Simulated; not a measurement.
# N2Y4, Hartree-Fock: a self-consistent calculation at fixed positions

Program: an electronic-structure code (development build), plane waves with its own PAW datasets. The cell is a known structure type with other elements put in, at an estimated volume. It was generated, and needn't be a real material.

## Input

Lengths are in Å, energies in eV and positions fractional. Keys for the starting density, mixing and convergence are left out.

```yaml
crystal:
  lattice:
    - [0.0, 4.864461, 4.864461]
    - [4.864461, 0.0, 4.864461]
    - [4.864461, 4.864461, 0.0]
  atoms:
    - { symbol: "N", position: [0.0, 0.0, 0.0] }
    - { symbol: "N", position: [0.25, 0.25, 0.25] }
    - { symbol: "Y", position: [0.125, 0.125, 0.125] }
    - { symbol: "Y", position: [0.625, 0.125, 0.125] }
    - { symbol: "Y", position: [0.125, 0.125, 0.625] }
    - { symbol: "Y", position: [0.125, 0.625, 0.125] }
kpoints:
  mp_grid: { grid: [2, 2, 2], shift: [0, 0, 0] }
magnetization:
  spin_polarized: false
scf:
  occupations: { method: fermi_dirac }
hamiltonian:
  pseudopotentials: { kind: paw }
  xc: hf
basis:
  ecutwfc: 420
```

## Result

The hybrid ran on the mesh above. Its free energy and density were then corrected to a 3×3×3 mesh, by adding the change that a PBE run showed between the two meshes.

- Free energy: -15972.3958 eV per cell, -2662.0660 eV per atom (its zero depends on the PAW datasets)
- Valence electrons: 54
- k-points at the start of the run: 3
- Spin: not polarised

Electrons near each atom are the smooth valence density's integral over a sphere (radii in Å: N 1.02, Y 1.40). The spheres may overlap, only waves up to 11 Å⁻¹ are summed, and the values aren't ionic charges.

| Atom | Electrons |
|---|---|
| N 1 | 5.30 |
| N 2 | 5.30 |
| Y 3 | 8.93 |
| Y 4 | 8.93 |
| Y 5 | 8.93 |
| Y 6 | 8.93 |

Long-wave Fourier components of the smooth valence density, as its integral over the cell times exp(-iG·r), in electrons:

| h k l | d, Å | Re | Im |
|---|---|---|---|
| 0 0 1 | 5.617 | 16.3 | -16.3 |
| 0 1 0 | 5.617 | 16.3 | -16.3 |
| 1 0 0 | 5.617 | 16.3 | -16.3 |
| 1 1 1 | 5.617 | 16.3 | 16.3 |
| 0 1 -1 | 3.440 | 8.54 | 0.00 |
| 1 0 -1 | 3.440 | 8.54 | 0.00 |
| 1 1 2 | 3.440 | 8.54 | 0.00 |
| 1 2 1 | 3.440 | 8.54 | 0.00 |
| 1 -1 0 | 3.440 | 8.54 | 0.00 |
| 2 1 1 | 3.440 | 8.54 | 0.00 |
| 0 1 2 | 2.933 | -3.40 | -3.40 |
| 0 2 1 | 2.933 | -3.40 | -3.40 |
| 1 0 2 | 2.933 | -3.40 | -3.40 |
| 1 1 -1 | 2.933 | -3.40 | 3.40 |

This state isn't known to be the ground state.
